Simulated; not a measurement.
# Ir4Lu4Si4, PBE: a self-consistent calculation at fixed positions

Program: an electronic-structure code (development build), plane waves with its own PAW datasets. The cell is strained, with displaced atoms. It was generated, and needn't be a real material.

## Input

Lengths are in Å, energies in eV and positions fractional. Keys for the starting density, mixing and convergence are left out.

```yaml
crystal:
  lattice:
    - [6.879799, -0.008132, -0.072324]
    - [-0.005057, 4.273673, -0.073233]
    - [-0.080886, -0.131709, 7.712828]
  atoms:
    - { symbol: Ir, position: [0.334047, 0.284806, 0.425961] }
    - { symbol: Ir, position: [0.16521, 0.750074, 0.933108] }
    - { symbol: Ir, position: [0.833333, 0.24943, 0.053344] }
    - { symbol: Ir, position: [0.628695, 0.774593, 0.588746] }
    - { symbol: Lu, position: [0.003398, 0.23182, 0.71081] }
    - { symbol: Lu, position: [0.499737, 0.772292, 0.196677] }
    - { symbol: Lu, position: [0.515655, 0.267582, 0.821299] }
    - { symbol: Lu, position: [0.026147, 0.747437, 0.325836] }
    - { symbol: Si, position: [0.201964, 0.220606, 0.11598] }
    - { symbol: Si, position: [0.294049, 0.793899, 0.62063] }
    - { symbol: Si, position: [0.716694, 0.224668, 0.394299] }
    - { symbol: Si, position: [0.77009, 0.728554, 0.904858] }
kpoints:
  mp_grid: { grid: [3, 4, 3], shift: [0.0, 0.0, 0.5] }
magnetization:
  spin_polarized: false
scf:
  occupations: { method: cold, width: 0.0115 }
  lower_state_search: "off"
hamiltonian:
  pseudopotentials: { kind: paw }
  xc: pbe
basis:
  ecutwfc: 420
```

## Result

- Free energy: -109224.9945 eV per cell, -9102.0829 eV per atom (its zero depends on the PAW datasets)
- Energy extrapolated to zero smearing: -109224.9944 eV per cell
- Valence electrons: 184
- k-points at the start of the run: 19
- Spin: not polarised

Electrons near each atom are the smooth valence density's integral over a sphere (radii in Å: Ir 1.40, Lu 1.40, Si 1.40). The spheres may overlap, only waves up to 11 Å⁻¹ are summed, and the values aren't ionic charges.

| Atom | Electrons |
|---|---|
| Ir 1 | 15.95 |
| Ir 2 | 15.97 |
| Ir 3 | 16.03 |
| Ir 4 | 16.02 |
| Lu 5 | 22.91 |
| Lu 6 | 22.91 |
| Lu 7 | 23.01 |
| Lu 8 | 22.86 |
| Si 9 | 3.57 |
| Si 10 | 3.69 |
| Si 11 | 3.33 |
| Si 12 | 3.64 |

Long-wave Fourier components of the smooth valence density, as its integral over the cell times exp(-iG·r), in electrons:

| h k l | d, Å | Re | Im |
|---|---|---|---|
| 0 0 1 | 7.708 | 3.38 | 3.31 |
| 1 0 0 | 6.879 | -3.28 | -3.94 |
| 1 0 -1 | 5.187 | 4.60 | 4.28 |
| 1 0 1 | 5.079 | -8.17 | 6.53 |
| 0 1 0 | 4.272 | 2.88 | 0.15 |
| 0 0 2 | 3.854 | -24.2 | 10.0 |
| 0 1 -1 | 3.792 | -46.3 | -5.79 |
| 0 1 1 | 3.683 | 45.7 | -5.91 |
| 1 -1 0 | 3.634 | -5.35 | 5.36 |
| 1 1 0 | 3.624 | 7.82 | -0.08 |
| 2 0 0 | 3.439 | 50.0 | -12.3 |
| 1 0 -2 | 3.393 | -22.8 | -5.65 |
| 1 0 2 | 3.333 | 23.8 | 6.76 |
| 1 1 -1 | 3.332 | 24.2 | -8.50 |

This state isn't known to be the ground state.
